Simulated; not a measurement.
# Sm8Ti4, PBEsol: a self-consistent calculation at fixed positions

Program: an electronic-structure code (development build), plane waves with its own PAW datasets. The cell is a known structure type with other elements put in, then strained and with its atoms displaced. It was generated, and needn't be a real material.

## Input

Lengths are in Å, energies in eV and positions fractional. Keys for the starting density, mixing and convergence are left out.

```yaml
crystal:
  lattice:
    - [6.267475, 0.005943, 0.0053]
    - [-3.128591, 5.380241, 0.006841]
    - [0.008602, 0.017788, 10.148476]
  atoms:
    - { symbol: Sm, position: [0.830306, 0.659173, 0.247907] }
    - { symbol: Sm, position: [0.167692, 0.826501, 0.748808] }
    - { symbol: Sm, position: [0.330695, 0.17149, 0.260508] }
    - { symbol: Sm, position: [0.155715, 0.328285, 0.745553] }
    - { symbol: Sm, position: [0.842457, 0.157499, 0.25023] }
    - { symbol: Sm, position: [0.685815, 0.833665, 0.757924] }
    - { symbol: Sm, position: [0.997205, 0.003771, 0.003874] }
    - { symbol: Sm, position: [0.997677, 0.011557, 0.496542] }
    - { symbol: Ti, position: [0.361533, 0.676496, 0.058091] }
    - { symbol: Ti, position: [0.679757, 0.358164, 0.568529] }
    - { symbol: Ti, position: [0.323219, 0.624845, 0.447316] }
    - { symbol: Ti, position: [0.691023, 0.352844, 0.945321] }
kpoints:
  mp_grid: { grid: [4, 4, 2], shift: [0.5, 0.0, 0.0] }
magnetization:
  spin_polarized: false
scf:
  occupations: { method: fermi_dirac, width: 0.1409 }
  lower_state_search: "off"
hamiltonian:
  pseudopotentials: { kind: paw }
  xc: pbesol
basis:
  ecutwfc: 420
```

## Result

- Free energy: -75016.0739 eV per cell, -6251.3395 eV per atom (its zero depends on the PAW datasets)
- Energy extrapolated to zero smearing: -75011.8137 eV per cell
- Valence electrons: 176
- k-points at the start of the run: 16
- Spin: not polarised

Electrons near each atom are the smooth valence density's integral over a sphere (radii in Å: Sm 1.40, Ti 1.40). The spheres may overlap, only waves up to 11 Å⁻¹ are summed, and the values aren't ionic charges.

| Atom | Electrons |
|---|---|
| Sm 1 | 13.91 |
| Sm 2 | 13.89 |
| Sm 3 | 13.92 |
| Sm 4 | 13.93 |
| Sm 5 | 13.95 |
| Sm 6 | 13.93 |
| Sm 7 | 13.93 |
| Sm 8 | 13.95 |
| Ti 9 | 10.39 |
| Ti 10 | 10.39 |
| Ti 11 | 10.41 |
| Ti 12 | 10.39 |

Long-wave Fourier components of the smooth valence density, as its integral over the cell times exp(-iG·r), in electrons:

| h k l | d, Å | Re | Im |
|---|---|---|---|
| 0 0 1 | 10.148 | -0.36 | 0.14 |
| 1 0 0 | 5.421 | 22.6 | 2.97 |
| 1 -1 0 | 5.412 | 23.7 | 3.39 |
| 0 1 0 | 5.383 | 14.3 | -1.06 |
| 0 0 2 | 5.074 | -20.9 | -0.09 |
| 1 0 1 | 4.788 | 6.35 | 5.19 |
| 1 -1 -1 | 4.776 | 5.83 | 2.84 |
| 1 0 -1 | 4.775 | -8.99 | 2.10 |
| 1 -1 1 | 4.775 | -9.24 | -2.81 |
| 0 1 1 | 4.763 | -7.83 | 2.23 |
| 0 1 -1 | 4.749 | 12.7 | 4.59 |
| 1 0 2 | 3.711 | -2.64 | 0.46 |
| 1 -1 -2 | 3.702 | -1.04 | 0.92 |
| 1 -1 2 | 3.701 | -2.11 | 3.99 |

This state isn't known to be the ground state.
